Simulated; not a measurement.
# C4La2B3, r2SCAN: a self-consistent calculation at fixed positions

Program: an electronic-structure code (development build), plane waves with its own PAW datasets. The cell is a crystal's, with a point defect. It was generated, and needn't be a real material.

## Input

Lengths are in Å, energies in eV and positions fractional. Keys for the starting density, mixing and convergence are left out.

```yaml
crystal:
  lattice:
    - [3.974008, 0.024487, -0.008494]
    - [0.024487, 3.94099, 0.012857]
    - [-0.017611, 0.026656, 8.211161]
  atoms:
    - { symbol: C, position: [0.170612, 0.51642, 0.245206] }
    - { symbol: C, position: [0.493057, 0.838276, 0.744202] }
    - { symbol: C, position: [0.833739, 0.507222, 0.250743] }
    - { symbol: C, position: [0.488242, 0.147636, 0.758871] }
    - { symbol: La, position: [0.996973, 0.988277, 0.988776] }
    - { symbol: La, position: [0.010343, 0.98758, 0.5002] }
    - { symbol: B, position: [0.498731, 0.221657, 0.241559] }
    - { symbol: B, position: [0.252769, 0.474646, 0.740943] }
    - { symbol: B, position: [0.537118, 0.784458, 0.247235] }
kpoints:
  mp_grid: { grid: [5, 5, 3], shift: [0.5, 0.5, 0.0] }
magnetization:
  spin_polarized: false
scf:
  occupations: { method: fermi_dirac }
  lower_state_search: "off"
hamiltonian:
  pseudopotentials: { kind: paw }
  xc: r2scan
total_charge: 2
basis:
  ecutwfc: 500
```

## Result

- Free energy: -14025.9717 eV per cell, -1558.4413 eV per atom (its zero depends on the PAW datasets)
- Energy extrapolated to zero smearing: -14025.9462 eV per cell
- Valence electrons: 45
- k-points at the start of the run: 38
- Spin: not polarised

Electrons near each atom are the smooth valence density's integral over a sphere (radii in Å: C 1.06, La 1.40, B 1.15). The spheres may overlap, only waves up to 11 Å⁻¹ are summed, and the values aren't ionic charges.

| Atom | Electrons |
|---|---|
| C 1 | 4.22 |
| C 2 | 4.37 |
| C 3 | 4.36 |
| C 4 | 4.48 |
| La 5 | 7.98 |
| La 6 | 7.97 |
| B 7 | 2.98 |
| B 8 | 2.88 |
| B 9 | 3.14 |

Long-wave Fourier components of the smooth valence density, as its integral over the cell times exp(-iG·r), in electrons:

| h k l | d, Å | Re | Im |
|---|---|---|---|
| 0 0 1 | 8.211 | 0.17 | -1.98 |
| 0 0 2 | 4.106 | -5.99 | 0.28 |
| 1 0 0 | 3.974 | 4.77 | -2.14 |
| 0 1 0 | 3.941 | 7.91 | 1.16 |
| 1 0 -1 | 3.583 | -2.53 | 4.82 |
| 1 0 1 | 3.571 | 2.19 | -3.92 |
| 0 1 1 | 3.562 | 0.64 | 6.06 |
| 0 1 -1 | 3.544 | -0.41 | -6.58 |
| 1 0 -2 | 2.861 | 12.2 | 0.46 |
| 0 1 2 | 2.852 | 10.1 | 1.10 |
| 1 0 2 | 2.849 | 11.6 | 1.47 |
| 0 1 -2 | 2.834 | 9.54 | -0.49 |
| 1 1 0 | 2.816 | 1.42 | 1.52 |
| 1 -1 0 | 2.781 | 2.16 | 0.26 |

This state isn't known to be the ground state.
